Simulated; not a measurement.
# Lu2Ni4, r2SCAN with spin-orbit coupling: a self-consistent calculation at fixed positions

Program: an electronic-structure code (development build), plane waves with its own PAW datasets. The cell is a known structure type with other elements put in, then strained and with its atoms displaced. It was generated, and needn't be a real material.

## Input

Lengths are in Å, energies in eV and positions fractional. Keys for the starting density, mixing and convergence are left out.

```yaml
crystal:
  lattice:
    - [0.124983, 3.435155, 3.569137]
    - [3.595752, 0.024488, 3.669632]
    - [3.502852, 3.44275, 0.117388]
  atoms:
    - { symbol: Lu, position: [0.965402, 0.014975, 0.025721] }
    - { symbol: Lu, position: [0.232767, 0.204837, 0.285858] }
    - { symbol: Ni, position: [0.673881, 0.590895, 0.625386], spin: 2, spin_axis: [0.713, 0.70076, 0.02389] }
    - { symbol: Ni, position: [0.117997, 0.573384, 0.635956], spin: 2, spin_axis: [0.713, 0.70076, 0.02389] }
    - { symbol: Ni, position: [0.604509, 0.639429, 0.134418], spin: 2, spin_axis: [0.713, 0.70076, 0.02389] }
    - { symbol: Ni, position: [0.604671, 0.131102, 0.621566], spin: 2, spin_axis: [0.713, 0.70076, 0.02389] }
kpoints:
  mp_grid: { grid: [5, 5, 5], shift: [0.0, 0.5, 0.5] }
magnetization:
  noncollinear: true
  spin_orbit: true
scf:
  occupations: { method: fermi_dirac }
hamiltonian:
  pseudopotentials: { kind: paw_fr }
  xc: r2scan
basis:
  ecutwfc: 500
```

## Result

- Free energy: -52814.8552 eV per cell, -8802.4759 eV per atom (its zero depends on the PAW datasets)
- Energy extrapolated to zero smearing: -52814.7948 eV per cell
- Valence electrons: 122
- k-points at the start of the run: 125
- Spin: spinor wavefunctions, with every site's spin moment under 0.01 μB

Electrons near each atom are the smooth valence density's integral over a sphere (radii in Å: Lu 1.40, Ni 1.38). The spheres may overlap, only waves up to 11 Å⁻¹ are summed, and the values aren't ionic charges.

| Atom | Electrons |
|---|---|
| Lu 1 | 23.13 |
| Lu 2 | 23.12 |
| Ni 3 | 18.04 |
| Ni 4 | 18.08 |
| Ni 5 | 17.94 |
| Ni 6 | 18.00 |

Long-wave Fourier components of the smooth valence density, as its integral over the cell times exp(-iG·r), in electrons:

| h k l | d, Å | Re | Im |
|---|---|---|---|
| 1 1 1 | 4.130 | 0.62 | -7.57 |
| 0 1 0 | 4.091 | -0.64 | -5.38 |
| 0 0 1 | 3.953 | -6.61 | -0.96 |
| 1 0 0 | 3.941 | 1.48 | 6.54 |
| 1 1 0 | 3.555 | -6.15 | -5.87 |
| 0 1 1 | 3.482 | 8.65 | -5.17 |
| 1 0 1 | 3.427 | -2.82 | 4.00 |
| 1 2 1 | 2.568 | 27.0 | 8.19 |
| 2 1 1 | 2.473 | 30.6 | 11.7 |
| 0 1 -1 | 2.462 | 26.9 | 16.8 |
| 1 1 2 | 2.453 | 29.3 | 2.71 |
| 1 -1 0 | 2.431 | 27.6 | -0.06 |
| 1 0 -1 | 2.414 | 27.4 | 4.36 |
| 2 2 1 | 2.175 | 39.4 | -19.4 |

This state isn't known to be the ground state.
